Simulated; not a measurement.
# Mn4Ir2O8, a composed functional: a self-consistent calculation at fixed positions

Program: an electronic-structure code (development build), plane waves with its own PAW datasets. The cell is a known structure type with other elements put in, then strained and with its atoms displaced. It was generated, and needn't be a real material.

## Input

Lengths are in Å, energies in eV and positions fractional. Keys for the starting density, mixing and convergence are left out.

```yaml
crystal:
  lattice:
    - [5.198607, -0.041847, 0.007103]
    - [-0.073752, 8.837213, -0.163882]
    - [0.003987, -0.0522, 2.971205]
  atoms:
    - { symbol: Mn, position: [0.035508, 0.320534, 0.496457] }
    - { symbol: Mn, position: [0.945248, 0.68389, 0.486802] }
    - { symbol: Mn, position: [0.564198, 0.174856, 0.478677] }
    - { symbol: Mn, position: [0.452492, 0.82696, 0.4991] }
    - { symbol: Ir, position: [0.997627, 0.001365, 0.966194] }
    - { symbol: Ir, position: [0.499982, 0.501581, 0.962701] }
    - { symbol: O, position: [0.210617, 0.047047, 0.502351] }
    - { symbol: O, position: [0.760486, 0.94232, 0.467798] }
    - { symbol: O, position: [0.724214, 0.455292, 0.481608] }
    - { symbol: O, position: [0.286674, 0.539224, 0.480231] }
    - { symbol: O, position: [0.38462, 0.31932, 0.949457] }
    - { symbol: O, position: [0.654457, 0.662934, 0.005706] }
    - { symbol: O, position: [0.885292, 0.180335, 0.983497] }
    - { symbol: O, position: [0.141282, 0.814944, 0.020596] }
kpoints:
  mp_grid: { grid: [4, 2, 6], shift: [0.0, 0.0, 0.5] }
magnetization:
  spin_polarized: false
scf:
  occupations: { method: fermi_dirac, width: 0.0227 }
  lower_state_search: "off"
hamiltonian:
  pseudopotentials: { kind: paw }
  xc: { exchange: r2scan, correlation: pbesol }
basis:
  ecutwfc: 500
```

## Result

- Free energy: -44095.2398 eV per cell, -3149.6600 eV per atom (its zero depends on the PAW datasets)
- Energy extrapolated to zero smearing: -44095.2305 eV per cell
- Valence electrons: 142
- k-points at the start of the run: 24
- Spin: not polarised

Electrons near each atom are the smooth valence density's integral over a sphere (radii in Å: Mn 1.40, Ir 1.40, O 0.95). The spheres may overlap, only waves up to 11 Å⁻¹ are summed, and the values aren't ionic charges.

| Atom | Electrons |
|---|---|
| Mn 1 | 14.48 |
| Mn 2 | 14.43 |
| Mn 3 | 14.33 |
| Mn 4 | 14.50 |
| Ir 5 | 17.96 |
| Ir 6 | 18.68 |
| O 7 | 5.92 |
| O 8 | 5.87 |
| O 9 | 5.90 |
| O 10 | 5.93 |
| O 11 | 5.96 |
| O 12 | 6.10 |
| O 13 | 6.01 |
| O 14 | 5.86 |

Long-wave Fourier components of the smooth valence density, as its integral over the cell times exp(-iG·r), in electrons:

| h k l | d, Å | Re | Im |
|---|---|---|---|
| 0 1 0 | 8.832 | 0.33 | 0.04 |
| 1 0 0 | 5.198 | 0.51 | 3.46 |
| 1 -1 0 | 4.512 | 14.4 | -0.14 |
| 1 1 0 | 4.448 | 15.6 | -1.36 |
| 0 2 0 | 4.416 | 0.03 | 0.21 |
| 1 -2 0 | 3.393 | -14.4 | -0.15 |
| 1 2 0 | 3.339 | 8.12 | -2.13 |
| 0 0 1 | 2.970 | -22.2 | 1.02 |
| 0 3 0 | 2.944 | -1.70 | 0.90 |
| 0 1 -1 | 2.846 | -3.03 | 0.56 |
| 0 1 1 | 2.785 | 1.02 | -0.78 |
| 2 0 0 | 2.599 | 31.0 | 0.16 |
| 1 0 1 | 2.581 | 2.03 | -2.28 |
| 1 -3 0 | 2.580 | 44.6 | 4.00 |

This state isn't known to be the ground state.
